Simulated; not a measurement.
# F6I2Sn4, PBE: a self-consistent calculation at fixed positions

Program: an electronic-structure code (development build), plane waves with its own PAW datasets. The cell is a slab in vacuum. It was generated, and needn't be a real material.

## Input

Lengths are in Å, energies in eV and positions fractional. Keys for the starting density, mixing and convergence are left out.

```yaml
crystal:
  lattice:
    - [4.411875, 0.0, 0.0]
    - [-2.042276, 6.935867, 0.0]
    - [0.0, 0.0, 20.84581]
  atoms:
    - { symbol: F, position: [0.222511, 0.397887, 0.363762] }
    - { symbol: F, position: [0.833907, 0.593263, 0.132696] }
    - { symbol: F, position: [0.217283, 0.398062, 0.175621] }
    - { symbol: F, position: [0.823276, 0.567567, 0.390689] }
    - { symbol: I, position: [0.026382, 0.036792, 0.033916] }
    - { symbol: I, position: [0.048284, 0.97902, 0.267736] }
    - { symbol: F, position: [0.279408, 0.562782, 0.03805] }
    - { symbol: F, position: [0.713644, 0.422472, 0.269505] }
    - { symbol: Sn, position: [0.374973, 0.702273, 0.403663] }
    - { symbol: Sn, position: [0.623, 0.264331, 0.177186] }
    - { symbol: Sn, position: [0.386599, 0.717877, 0.124311] }
    - { symbol: Sn, position: [0.649099, 0.242967, 0.346653] }
kpoints:
  mp_grid: { grid: [4, 3, 1], shift: [0.5, 0.5, 0.0] }
magnetization:
  spin_polarized: true
scf:
  occupations: { method: fermi_dirac }
hamiltonian:
  pseudopotentials: { kind: paw }
  xc: pbe
basis:
  ecutwfc: 420
```

## Result

- Free energy: -43974.8163 eV per cell, -3664.5680 eV per atom (its zero depends on the PAW datasets)
- Energy extrapolated to zero smearing: -43974.7222 eV per cell
- Valence electrons: 132
- k-points at the start of the run: 6
- Spin: collinear
- Total spin moment of the cell: about 0.8 μB

Electrons near each atom are the smooth valence density's integral over a sphere (radii in Å: F 0.96, I 1.40, Sn 1.40). The spheres may overlap, only waves up to 11 Å⁻¹ are summed, and the values aren't ionic charges. The spin moments are the program's own, from other spheres that don't overlap.

| Atom | Electrons | Spin moment, μB |
|---|---|---|
| F 1 | 6.67 | 0.01 |
| F 2 | 6.66 | 0.00 |
| F 3 | 6.67 | 0.00 |
| F 4 | 6.66 | 0.01 |
| I 5 | 14.95 | 0.25 |
| I 6 | 15.06 | 0.01 |
| F 7 | 6.62 | 0.01 |
| F 8 | 6.71 | 0.00 |
| Sn 9 | 11.89 | 0.06 |
| Sn 10 | 11.91 | 0.00 |
| Sn 11 | 11.96 | 0.00 |
| Sn 12 | 12.04 | 0.00 |

Long-wave Fourier components of the smooth valence density, as the integral over the cell of the density times exp(-iG·r), in electrons:

| h k l | d, Å | Re | Im |
|---|---|---|---|
| 0 0 1 | 20.846 | 15.3 | -91.0 |
| 0 0 2 | 10.423 | -13.8 | -2.34 |
| 0 0 3 | 6.949 | 16.0 | -26.5 |
| 0 1 0 | 6.936 | -11.5 | -4.27 |
| 0 1 1 | 6.581 | 0.63 | 11.5 |
| 0 1 -1 | 6.581 | 18.8 | -9.42 |
| 0 1 2 | 5.774 | 5.90 | 16.2 |
| 0 1 -2 | 5.774 | -3.24 | 20.7 |
| 0 0 4 | 5.212 | -20.0 | -6.21 |
| 0 1 3 | 4.909 | 33.9 | 11.1 |
| 0 1 -3 | 4.909 | -7.92 | -25.1 |
| 1 0 0 | 4.232 | 2.39 | -5.89 |
| 1 -1 0 | 4.175 | 2.44 | -1.27 |
| 0 0 5 | 4.169 | 17.3 | 6.76 |

This state isn't known to be the ground state.
